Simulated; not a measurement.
# Pt2Ga2Nd, r2SCAN: a self-consistent calculation at fixed positions

Program: an electronic-structure code (development build), plane waves with its own PAW datasets. The cell is a known structure type with other elements put in, then strained and with its atoms displaced. It was generated, and needn't be a real material.

## Input

Lengths are in Å, energies in eV and positions fractional. Keys for the starting density, mixing and convergence are left out.

```yaml
crystal:
  lattice:
    - [0.02941, 4.080204, -0.016654]
    - [4.360416, 0.02941, -0.143694]
    - [2.360921, 2.074047, -5.018922]
  atoms:
    - { symbol: Pt, position: [0.756502, 0.258169, 0.496732] }
    - { symbol: Pt, position: [0.239668, 0.736146, 0.488134] }
    - { symbol: Ga, position: [0.347309, 0.358884, 0.247377] }
    - { symbol: Ga, position: [0.649663, 0.63259, 0.746152] }
    - { symbol: Nd, position: [0.98289, 0.013049, 0.014071] }
kpoints:
  mp_grid: { grid: [5, 5, 4], shift: [0.0, 0.5, 0.5] }
magnetization:
  spin_polarized: false
scf:
  occupations: { method: fermi_dirac }
  lower_state_search: standard
hamiltonian:
  pseudopotentials: { kind: paw }
  xc: r2scan
basis:
  ecutwfc: 500
```

## Result

- Free energy: -40000.5592 eV per cell, -8000.1118 eV per atom (its zero depends on the PAW datasets)
- Energy extrapolated to zero smearing: -40000.3671 eV per cell
- Valence electrons: 76
- k-points at the start of the run: 50
- Spin: not polarised

Electrons near each atom are the smooth valence density's integral over a sphere (radii in Å: Pt 1.40, Ga 1.40, Nd 1.40). The spheres may overlap, only waves up to 11 Å⁻¹ are summed, and the values aren't ionic charges.

| Atom | Electrons |
|---|---|
| Pt 1 | 17.31 |
| Pt 2 | 17.33 |
| Ga 3 | 12.80 |
| Ga 4 | 12.73 |
| Nd 5 | 11.54 |

Long-wave Fourier components of the smooth valence density, as its integral over the cell times exp(-iG·r), in electrons:

| h k l | d, Å | Re | Im |
|---|---|---|---|
| 0 0 1 | 4.931 | -19.5 | -2.32 |
| 0 1 1 | 4.084 | -4.44 | -2.12 |
| 0 1 0 | 3.888 | -6.73 | -1.12 |
| 1 0 1 | 3.780 | -10.3 | -0.46 |
| 1 0 0 | 3.760 | -2.16 | 0.81 |
| 1 1 1 | 2.997 | 2.65 | -1.08 |
| 1 -1 0 | 2.957 | 2.69 | 1.02 |
| 0 1 2 | 2.711 | 14.4 | -0.98 |
| 1 1 2 | 2.621 | 27.6 | 1.81 |
| 1 -1 -1 | 2.582 | 22.0 | 0.51 |
| 1 0 2 | 2.569 | 16.9 | 0.33 |
| 1 0 -1 | 2.550 | 18.0 | 0.89 |
| 0 1 -1 | 2.543 | 18.4 | 0.08 |
| 1 1 0 | 2.505 | 18.9 | 0.52 |

This state isn't known to be the ground state.
